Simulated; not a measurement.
# Sr2LiCr, PBE: a self-consistent calculation at fixed positions

Program: an electronic-structure code (development build), plane waves with its own PAW datasets. The cell is a known structure type with other elements put in, at an estimated volume. It was generated, and needn't be a real material.

## Input

Lengths are in Å, energies in eV and positions fractional. Keys for the starting density, mixing and convergence are left out.

```yaml
crystal:
  lattice:
    - [3.766096, 0.0, 0.0]
    - [-1.883048, 3.261536, 0.0]
    - [0.0, -2.174353, 6.244853]
  atoms:
    - { symbol: Sr, position: [0.2416, 0.4832, 0.7248] }
    - { symbol: Sr, position: [0.7584, 0.5168, 0.2752] }
    - { symbol: Li, position: [0.0, 0.0, 0.0] }
    - { symbol: Cr, position: [0.5, 0.0, 0.5] }
kpoints:
  mp_grid: { grid: [6, 6, 3], shift: [0.0, 0.0, 0.0] }
magnetization:
  spin_polarized: false
scf:
  occupations: { method: tetrahedron }
  lower_state_search: "off"
hamiltonian:
  pseudopotentials: { kind: paw }
  xc: pbe
basis:
  ecutwfc: 420
```

## Result

- Free energy: -10662.9300 eV per cell, -2665.7325 eV per atom (its zero depends on the PAW datasets)
- Valence electrons: 37
- k-points at the start of the run: 34
- Spin: not polarised

Electrons near each atom are the smooth valence density's integral over a sphere (radii in Å: Sr 1.40, Li 1.40, Cr 1.40). The spheres may overlap, only waves up to 11 Å⁻¹ are summed, and the values aren't ionic charges.

| Atom | Electrons |
|---|---|
| Sr 1 | 8.53 |
| Sr 2 | 8.53 |
| Li 3 | 2.81 |
| Cr 4 | 13.63 |

Long-wave Fourier components of the smooth valence density, as its integral over the cell times exp(-iG·r), in electrons:

| h k l | d, Å | Re | Im |
|---|---|---|---|
| 0 0 1 | 6.245 | -12.7 | 0.00 |
| 0 1 -1 | 3.213 | -7.49 | 0.00 |
| 1 0 0 | 3.213 | -7.49 | 0.00 |
| 1 -1 0 | 3.213 | -7.49 | 0.00 |
| 0 0 2 | 3.122 | 2.29 | 0.00 |
| 0 1 0 | 3.080 | 1.94 | 0.00 |
| 1 0 -1 | 3.080 | 1.94 | 0.00 |
| 1 -1 1 | 3.080 | 1.94 | 0.00 |
| 0 1 -2 | 2.676 | 18.1 | 0.00 |
| 1 0 1 | 2.676 | 18.1 | 0.00 |
| 1 -1 -1 | 2.676 | 18.1 | 0.00 |
| 0 1 1 | 2.460 | -4.72 | 0.00 |
| 1 0 -2 | 2.460 | -4.73 | 0.00 |
| 1 -1 2 | 2.460 | -4.73 | 0.00 |

This state isn't known to be the ground state.
